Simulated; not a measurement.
# Y2Nb2O8, PBE: a self-consistent calculation at fixed positions

Program: an electronic-structure code (development build), plane waves with its own PAW datasets. The cell is strained, with displaced atoms. It was generated, and needn't be a real material.

## Input

Lengths are in Å, energies in eV and positions fractional. Keys for the starting density, mixing and convergence are left out.

```yaml
crystal:
  lattice:
    - [0.028516, 5.692116, 3.715369]
    - [3.811305, 0.168367, 3.649714]
    - [4.109779, 0.078736, -3.625747]
  atoms:
    - { symbol: "Y", position: [0.759764, 0.626369, 0.12271] }
    - { symbol: "Y", position: [0.247441, 0.379228, 0.883577] }
    - { symbol: Nb, position: [0.720004, 0.148969, 0.596134] }
    - { symbol: Nb, position: [0.289013, 0.858375, 0.397453] }
    - { symbol: O, position: [0.562, 0.418452, 0.766094] }
    - { symbol: O, position: [0.563215, 0.020371, 0.276682] }
    - { symbol: O, position: [0.440182, 0.554155, 0.214615] }
    - { symbol: O, position: [0.442524, 0.987255, 0.713387] }
    - { symbol: O, position: [0.922652, 0.283042, 0.547581] }
    - { symbol: O, position: [0.919616, 0.807978, 0.870547] }
    - { symbol: O, position: [0.081976, 0.716149, 0.428368] }
    - { symbol: O, position: [0.079576, 0.216068, 0.132429] }
kpoints:
  mp_grid: { grid: [3, 4, 4], shift: [0.0, 0.5, 0.0] }
magnetization:
  spin_polarized: false
scf:
  occupations: { method: fermi_dirac, width: 0.0165 }
  lower_state_search: "off"
hamiltonian:
  pseudopotentials: { kind: paw }
  xc: pbe
basis:
  ecutwfc: 420
```

## Result

- Free energy: -21358.8500 eV per cell, -1779.9042 eV per atom (its zero depends on the PAW datasets)
- Energy extrapolated to zero smearing: -21358.8500 eV per cell
- Valence electrons: 96
- k-points at the start of the run: 24
- Spin: not polarised

Electrons near each atom are the smooth valence density's integral over a sphere (radii in Å: Y 1.40, Nb 1.40, O 0.95). The spheres may overlap, only waves up to 11 Å⁻¹ are summed, and the values aren't ionic charges.

| Atom | Electrons |
|---|---|
| Y 1 | 8.76 |
| Y 2 | 8.76 |
| Nb 3 | 12.01 |
| Nb 4 | 11.71 |
| O 5 | 5.71 |
| O 6 | 5.70 |
| O 7 | 5.68 |
| O 8 | 5.68 |
| O 9 | 5.72 |
| O 10 | 5.75 |
| O 11 | 5.69 |
| O 12 | 5.73 |

Long-wave Fourier components of the smooth valence density, as the integral over the cell of the density times exp(-iG·r), in electrons:

| h k l | d, Å | Re | Im |
|---|---|---|---|
| 1 0 0 | 5.638 | -4.94 | 0.26 |
| 0 0 1 | 4.960 | -7.32 | -1.36 |
| 1 1 0 | 4.877 | 2.98 | 1.26 |
| 1 0 -1 | 4.869 | 7.94 | 0.02 |
| 0 1 0 | 4.651 | 2.42 | -1.44 |
| 0 1 1 | 3.952 | -1.09 | 1.34 |
| 1 1 -1 | 3.637 | -3.15 | 0.52 |
| 1 1 1 | 3.337 | -26.1 | 1.98 |
| 2 1 0 | 3.150 | -7.18 | -0.21 |
| 1 -1 -1 | 3.143 | 26.2 | -0.07 |
| 1 0 1 | 3.131 | -4.45 | -1.05 |
| 2 1 -1 | 3.095 | 24.1 | -1.48 |
| 2 0 -1 | 3.062 | 5.30 | 0.08 |
| 0 1 -1 | 3.019 | -22.5 | 0.02 |

This state isn't known to be the ground state.
